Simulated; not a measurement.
# Er2S4Tl2, PBE: a self-consistent calculation at fixed positions

Program: an electronic-structure code (development build), plane waves with its own PAW datasets. The cell matches entry 1527313 of the Crystallography Open Database, at 1.041 times its volume per atom.

## Input

Lengths are in Å, energies in eV and positions fractional. Keys for the starting density, mixing and convergence are left out.

```yaml
crystal:
  lattice:
    - [0.0, 2.31774127, 15.16188408]
    - [-2.0072267, -1.15887064, 15.16188408]
    - [2.0072267, -1.15887064, 15.16188408]
  atoms:
    - { symbol: Er, position: [0.0, 0.0, 0.0], spin: 3.0 }
    - { symbol: Er, position: [0.5, 0.5, 0.5], spin: -3.0 }
    - { symbol: S, position: [0.135, 0.135, 0.135] }
    - { symbol: S, position: [0.635, 0.635, 0.635] }
    - { symbol: S, position: [0.365, 0.365, 0.365] }
    - { symbol: S, position: [0.865, 0.865, 0.865] }
    - { symbol: Tl, position: [0.25, 0.25, 0.25] }
    - { symbol: Tl, position: [0.75, 0.75, 0.75] }
kpoints:
  mp_grid: { grid: [5, 5, 5], shift: [0.5, 0.5, 0.5] }
magnetization:
  spin_polarized: true
scf:
  occupations: { method: fermi_dirac, width: 0.0115 }
hamiltonian:
  pseudopotentials: { kind: paw }
  xc: pbe
basis:
  ecutwfc: 420
```

## Result

- Free energy: -50682.0803 eV per cell, -6335.2600 eV per atom (its zero depends on the PAW datasets)
- Energy extrapolated to zero smearing: -50682.0800 eV per cell
- Valence electrons: 94
- k-points at the start of the run: 63 (the crystal's symmetry wasn't imposed)
- Spin: collinear
- Total spin moment of the cell: about 0.0 μB

Electrons near each atom are the smooth valence density's integral over a sphere (radii in Å: Er 1.40, S 1.32, Tl 1.40). The spheres may overlap, only waves up to 11 Å⁻¹ are summed, and the values aren't ionic charges. The spin moments are the program's own, from other spheres that don't overlap.

| Atom | Electrons | Spin moment, μB |
|---|---|---|
| Er 1 | 19.87 | 2.78 |
| Er 2 | 19.87 | -2.78 |
| S 3 | 5.35 | -0.06 |
| S 4 | 5.35 | 0.06 |
| S 5 | 5.35 | 0.06 |
| S 6 | 5.35 | -0.06 |
| Tl 7 | 11.13 | 0.00 |
| Tl 8 | 11.13 | 0.00 |

Long-wave Fourier components of the smooth valence density, as its integral over the cell times exp(-iG·r), in electrons:

| h k l | d, Å | Re | Im |
|---|---|---|---|
| 2 2 2 | 7.581 | 25.2 | 0.00 |
| 4 4 4 | 3.791 | 39.0 | 0.00 |
| 1 1 0 | 3.437 | 13.7 | 0.00 |
| 1 0 1 | 3.437 | 13.7 | 0.00 |
| 0 1 1 | 3.437 | 13.7 | 0.00 |
| 1 2 1 | 3.325 | 33.8 | 0.00 |
| 1 1 2 | 3.325 | 33.8 | 0.00 |
| 2 1 1 | 3.325 | 33.8 | 0.00 |
| 3 3 2 | 2.966 | 51.5 | 0.00 |
| 3 2 3 | 2.966 | 51.5 | 0.00 |
| 2 3 3 | 2.966 | 51.5 | 0.00 |
| 3 4 3 | 2.762 | 9.25 | 0.00 |
| 3 3 4 | 2.762 | 9.25 | 0.00 |
| 4 3 3 | 2.762 | 9.26 | 0.00 |

This state isn't known to be the ground state. An open f shell has many self-consistent states, and a run often ends in a higher one.
